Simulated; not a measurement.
# Te4K4Zr2, r2SCAN: a self-consistent calculation at fixed positions

Program: an electronic-structure code (development build), plane waves with its own PAW datasets. The cell is a known structure type with other elements put in, then strained and with its atoms displaced. It was generated, and needn't be a real material.

## Input

Lengths are in Å, energies in eV and positions fractional. Keys for the starting density, mixing and convergence are left out.

```yaml
crystal:
  lattice:
    - [0.172724, -0.06323, 6.984069]
    - [7.477503, 0.076602, 0.187928]
    - [3.724633, 7.218841, -3.462952]
  atoms:
    - { symbol: Te, position: [0.889856, 0.265634, 0.795635] }
    - { symbol: Te, position: [0.130923, 0.661415, 0.264272] }
    - { symbol: Te, position: [0.561772, 0.125353, 0.176969] }
    - { symbol: Te, position: [0.401857, 0.859116, 0.809298] }
    - { symbol: K, position: [0.20644, 0.161219, 0.325115] }
    - { symbol: K, position: [0.865924, 0.809768, 0.721916] }
    - { symbol: K, position: [0.349361, 0.516708, 0.71786] }
    - { symbol: K, position: [0.668299, 0.511714, 0.325644] }
    - { symbol: Zr, position: [0.270629, 0.987775, 0.007512] }
    - { symbol: Zr, position: [0.778129, 0.980728, 0.00082] }
kpoints:
  mp_grid: { grid: [3, 3, 3], shift: [0.0, 0.5, 0.5] }
magnetization:
  spin_polarized: false
scf:
  occupations: { method: fermi_dirac }
  lower_state_search: "off"
hamiltonian:
  pseudopotentials: { kind: paw }
  xc: r2scan
basis:
  ecutwfc: 500
```

## Result

- Free energy: -42547.4646 eV per cell, -4254.7465 eV per atom (its zero depends on the PAW datasets)
- Energy extrapolated to zero smearing: -42547.4171 eV per cell
- Valence electrons: 124
- k-points at the start of the run: 14
- Spin: not polarised

Electrons near each atom are the smooth valence density's integral over a sphere (radii in Å: Te 1.40, K 1.40, Zr 1.40). The spheres may overlap, only waves up to 11 Å⁻¹ are summed, and the values aren't ionic charges.

| Atom | Electrons |
|---|---|
| Te 1 | 14.38 |
| Te 2 | 14.23 |
| Te 3 | 14.31 |
| Te 4 | 14.29 |
| K 5 | 7.83 |
| K 6 | 7.83 |
| K 7 | 7.88 |
| K 8 | 7.84 |
| Zr 9 | 10.23 |
| Zr 10 | 10.17 |

Long-wave Fourier components of the smooth valence density, as its integral over the cell times exp(-iG·r), in electrons:

| h k l | d, Å | Re | Im |
|---|---|---|---|
| 0 0 1 | 7.147 | 25.2 | 0.82 |
| 0 1 1 | 6.678 | 24.3 | 1.28 |
| 0 1 0 | 6.564 | 21.9 | 2.85 |
| 1 0 -1 | 6.317 | 0.61 | -0.63 |
| 1 0 0 | 6.223 | -4.70 | -5.40 |
| 1 1 0 | 5.231 | 4.76 | 0.74 |
| 1 -1 -1 | 4.976 | 12.6 | 0.93 |
| 1 1 1 | 4.222 | 22.0 | 8.96 |
| 1 1 -1 | 4.220 | -22.6 | -9.91 |
| 1 -1 -2 | 4.137 | 23.9 | -2.36 |
| 0 1 2 | 4.056 | 15.3 | -8.12 |
| 1 -1 0 | 4.032 | -22.8 | 0.80 |
| 0 1 -1 | 3.979 | 29.5 | -4.90 |
| 1 0 -2 | 3.970 | -6.09 | -2.34 |

This state isn't known to be the ground state.
